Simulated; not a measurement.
# H4Ti2Ni2, r2SCAN: a self-consistent calculation at fixed positions

Program: an electronic-structure code (development build), plane waves with its own PAW datasets. The cell is a known structure type with other elements put in, at an estimated volume. It was generated, and needn't be a real material.

## Input

Lengths are in Å, energies in eV and positions fractional. Keys for the starting density, mixing and convergence are left out.

```yaml
crystal:
  lattice:
    - [4.732203, 0.0, 0.0]
    - [-0.579454, 4.685454, 0.0]
    - [0.0, 0.0, 2.849574]
  atoms:
    - { symbol: H, position: [0.0, 0.0, 0.0] }
    - { symbol: Ti, position: [0.274, 0.231, 0.5] }
    - { symbol: Ti, position: [0.726, 0.769, 0.5] }
    - { symbol: H, position: [0.5, 0.0, 0.0] }
    - { symbol: H, position: [0.0, 0.5, 0.5] }
    - { symbol: H, position: [0.5, 0.5, 0.0] }
    - { symbol: Ni, position: [0.2, 0.736, 0.0] }
    - { symbol: Ni, position: [0.8, 0.264, 0.0] }
kpoints:
  mp_grid: { grid: [4, 4, 6], shift: [0.0, 0.5, 0.0] }
magnetization:
  spin_polarized: false
scf:
  occupations: { method: gaussian, width: 0.0104 }
  lower_state_search: "off"
hamiltonian:
  pseudopotentials: { kind: paw }
  xc: r2scan
basis:
  ecutwfc: 500
```

## Result

- Free energy: -16765.4457 eV per cell, -2095.6807 eV per atom (its zero depends on the PAW datasets)
- Energy extrapolated to zero smearing: -16765.4456 eV per cell
- Valence electrons: 64
- k-points at the start of the run: 32
- Spin: not polarised

Electrons near each atom are the smooth valence density's integral over a sphere (radii in Å: H 0.66, Ti 1.40, Ni 1.38). The spheres may overlap, only waves up to 11 Å⁻¹ are summed, and the values aren't ionic charges.

| Atom | Electrons |
|---|---|
| H 1 | 0.75 |
| Ti 2 | 11.03 |
| Ti 3 | 11.03 |
| H 4 | 0.71 |
| H 5 | 0.68 |
| H 6 | 0.69 |
| Ni 7 | 18.00 |
| Ni 8 | 18.00 |

Long-wave Fourier components of the smooth valence density, as its integral over the cell times exp(-iG·r), in electrons:

| h k l | d, Å | Re | Im |
|---|---|---|---|
| 1 0 0 | 4.696 | 7.01 | 0.00 |
| 0 1 0 | 4.686 | -0.52 | 0.00 |
| 1 -1 0 | 3.541 | -12.7 | 0.00 |
| 1 1 0 | 3.130 | 10.6 | 0.00 |
| 0 0 1 | 2.850 | 14.0 | 0.00 |
| 1 0 1 | 2.436 | 8.21 | 0.00 |
| 1 0 -1 | 2.436 | 8.21 | 0.00 |
| 0 1 1 | 2.435 | -2.47 | 0.00 |
| 0 1 -1 | 2.435 | -2.47 | 0.00 |
| 2 0 0 | 2.348 | -28.3 | 0.00 |
| 0 2 0 | 2.343 | -32.5 | 0.00 |
| 1 -1 1 | 2.220 | -31.6 | 0.00 |
| 1 -1 -1 | 2.220 | -31.6 | 0.00 |
| 2 -1 0 | 2.211 | -16.1 | 0.00 |

This state isn't known to be the ground state.
